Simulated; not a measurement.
# Mg2In4S8, PBE: a self-consistent calculation at fixed positions

Program: an electronic-structure code (development build), plane waves with its own PAW datasets. The cell matches entry 9012321 of the Crystallography Open Database, at 0.981 times its volume per atom.

## Input

Lengths are in Å, energies in eV and positions fractional. Keys for the starting density, mixing and convergence are left out.

```yaml
crystal:
  lattice:
    - [0.0, 5.309688, 5.309688]
    - [5.309688, 0.0, 5.309688]
    - [5.309688, 5.309688, 0.0]
  atoms:
    - { symbol: Mg, position: [0.0, 0.0, 0.0] }
    - { symbol: Mg, position: [0.25, 0.25, 0.25] }
    - { symbol: In, position: [0.625, 0.625, 0.625] }
    - { symbol: In, position: [0.125, 0.625, 0.625] }
    - { symbol: In, position: [0.625, 0.625, 0.125] }
    - { symbol: In, position: [0.625, 0.125, 0.625] }
    - { symbol: S, position: [0.384, 0.384, 0.384] }
    - { symbol: S, position: [0.402, 0.866, 0.866] }
    - { symbol: S, position: [0.384, 0.384, 0.848] }
    - { symbol: S, position: [0.866, 0.402, 0.866] }
    - { symbol: S, position: [0.848, 0.384, 0.384] }
    - { symbol: S, position: [0.866, 0.866, 0.866] }
    - { symbol: S, position: [0.384, 0.848, 0.384] }
    - { symbol: S, position: [0.866, 0.866, 0.402] }
kpoints:
  mp_grid: { grid: [3, 3, 3], shift: [0.0, 0.0, 0.0] }
magnetization:
  spin_polarized: false
scf:
  occupations: { method: fermi_dirac }
  lower_state_search: "off"
hamiltonian:
  pseudopotentials: { kind: paw }
  xc: pbe
basis:
  ecutwfc: 420
```

## Result

- Free energy: -33466.3637 eV per cell, -2390.4545 eV per atom (its zero depends on the PAW datasets)
- Energy extrapolated to zero smearing: -33466.3636 eV per cell
- Valence electrons: 120
- k-points at the start of the run: 4
- Spin: not polarised

Electrons near each atom are the smooth valence density's integral over a sphere (radii in Å: Mg 1.40, In 1.40, S 1.32). The spheres may overlap, only waves up to 11 Å⁻¹ are summed, and the values aren't ionic charges.

| Atom | Electrons |
|---|---|
| Mg 1 | 9.04 |
| Mg 2 | 9.04 |
| In 3 | 11.53 |
| In 4 | 11.53 |
| In 5 | 11.53 |
| In 6 | 11.53 |
| S 7 | 5.44 |
| S 8 | 5.44 |
| S 9 | 5.44 |
| S 10 | 5.44 |
| S 11 | 5.44 |
| S 12 | 5.44 |
| S 13 | 5.44 |
| S 14 | 5.44 |

Long-wave Fourier components of the smooth valence density, as its integral over the cell times exp(-iG·r), in electrons:

| h k l | d, Å | Re | Im |
|---|---|---|---|
| 0 0 1 | 6.131 | -9.16 | 9.16 |
| 0 1 0 | 6.131 | -9.16 | 9.16 |
| 1 0 0 | 6.131 | -9.16 | 9.16 |
| 1 1 1 | 6.131 | -9.16 | -9.16 |
| 0 1 -1 | 3.755 | 15.7 | 0.00 |
| 1 0 -1 | 3.755 | 15.7 | 0.00 |
| 1 1 2 | 3.755 | 15.7 | 0.00 |
| 1 2 1 | 3.755 | 15.7 | 0.00 |
| 1 -1 0 | 3.755 | 15.7 | 0.00 |
| 2 1 1 | 3.755 | 15.7 | 0.00 |
| 0 1 2 | 3.202 | 18.0 | 18.0 |
| 0 2 1 | 3.202 | 18.0 | 18.0 |
| 1 0 2 | 3.202 | 18.0 | 18.0 |
| 1 1 -1 | 3.202 | 18.0 | -18.0 |

This state isn't known to be the ground state.
